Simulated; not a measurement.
# Cr3O8K, PBE: a self-consistent calculation at fixed positions

Program: an electronic-structure code (development build), plane waves with its own PAW datasets. The cell is strained, with displaced atoms. It was generated, and needn't be a real material.

## Input

Lengths are in Å, energies in eV and positions fractional. Keys for the starting density, mixing and convergence are left out.

```yaml
crystal:
  lattice:
    - [4.088571, 2.662341, 0.045254]
    - [4.125032, -2.719466, -0.042744]
    - [0.63678, -0.127044, -7.500374]
  atoms:
    - { symbol: Cr, position: [0.628431, 0.623691, 0.701711] }
    - { symbol: Cr, position: [0.37689, 0.387879, 0.298635] }
    - { symbol: O, position: [0.226819, 0.225693, 0.451223] }
    - { symbol: O, position: [0.782929, 0.774344, 0.544025] }
    - { symbol: Cr, position: [0.005066, 0.009565, 0.507509] }
    - { symbol: K, position: [0.995455, 0.003422, 0.001744] }
    - { symbol: O, position: [0.269934, 0.771357, 0.682849] }
    - { symbol: O, position: [0.233269, 0.724958, 0.327984] }
    - { symbol: O, position: [0.731471, 0.228553, 0.311873] }
    - { symbol: O, position: [0.76563, 0.274598, 0.673996] }
    - { symbol: O, position: [0.667875, 0.690243, 0.903732] }
    - { symbol: O, position: [0.306881, 0.316182, 0.10541] }
kpoints:
  mp_grid: { grid: [4, 4, 3], shift: [0.0, 0.5, 0.5] }
magnetization:
  spin_polarized: false
scf:
  occupations: { method: fermi_dirac, width: 0.0199 }
  lower_state_search: "off"
hamiltonian:
  pseudopotentials: { kind: paw }
  xc: pbe
basis:
  ecutwfc: 420
```

## Result

- Free energy: -16211.8279 eV per cell, -1350.9857 eV per atom (its zero depends on the PAW datasets)
- Energy extrapolated to zero smearing: -16211.8191 eV per cell
- Valence electrons: 99
- k-points at the start of the run: 24
- Spin: not polarised

Electrons near each atom are the smooth valence density's integral over a sphere (radii in Å: Cr 1.40, O 0.95, K 1.40). The spheres may overlap, only waves up to 11 Å⁻¹ are summed, and the values aren't ionic charges.

| Atom | Electrons |
|---|---|
| Cr 1 | 17.25 |
| Cr 2 | 17.64 |
| O 3 | 5.79 |
| O 4 | 5.76 |
| Cr 5 | 14.76 |
| K 6 | 7.84 |
| O 7 | 5.82 |
| O 8 | 5.86 |
| O 9 | 5.82 |
| O 10 | 5.82 |
| O 11 | 5.66 |
| O 12 | 5.68 |

Long-wave Fourier components of the smooth valence density, as its integral over the cell times exp(-iG·r), in electrons:

| h k l | d, Å | Re | Im |
|---|---|---|---|
| 0 0 1 | 7.498 | -24.1 | 0.03 |
| 0 1 0 | 4.518 | -1.37 | -0.15 |
| 1 0 0 | 4.473 | -0.72 | -0.30 |
| 1 1 0 | 4.092 | 21.1 | -1.10 |
| 0 1 1 | 4.003 | -26.8 | 1.44 |
| 1 0 1 | 3.873 | -27.3 | 0.88 |
| 1 0 -1 | 3.810 | 17.0 | 0.21 |
| 0 1 -1 | 3.749 | 17.8 | -0.77 |
| 0 0 2 | 3.749 | -1.89 | -1.16 |
| 1 1 1 | 3.726 | 18.5 | 0.22 |
| 1 1 -1 | 3.471 | -35.8 | 0.33 |
| 0 1 2 | 2.996 | 28.5 | -1.23 |
| 1 0 2 | 2.900 | 30.0 | -1.88 |
| 1 1 2 | 2.888 | -12.0 | -1.31 |

This state isn't known to be the ground state.
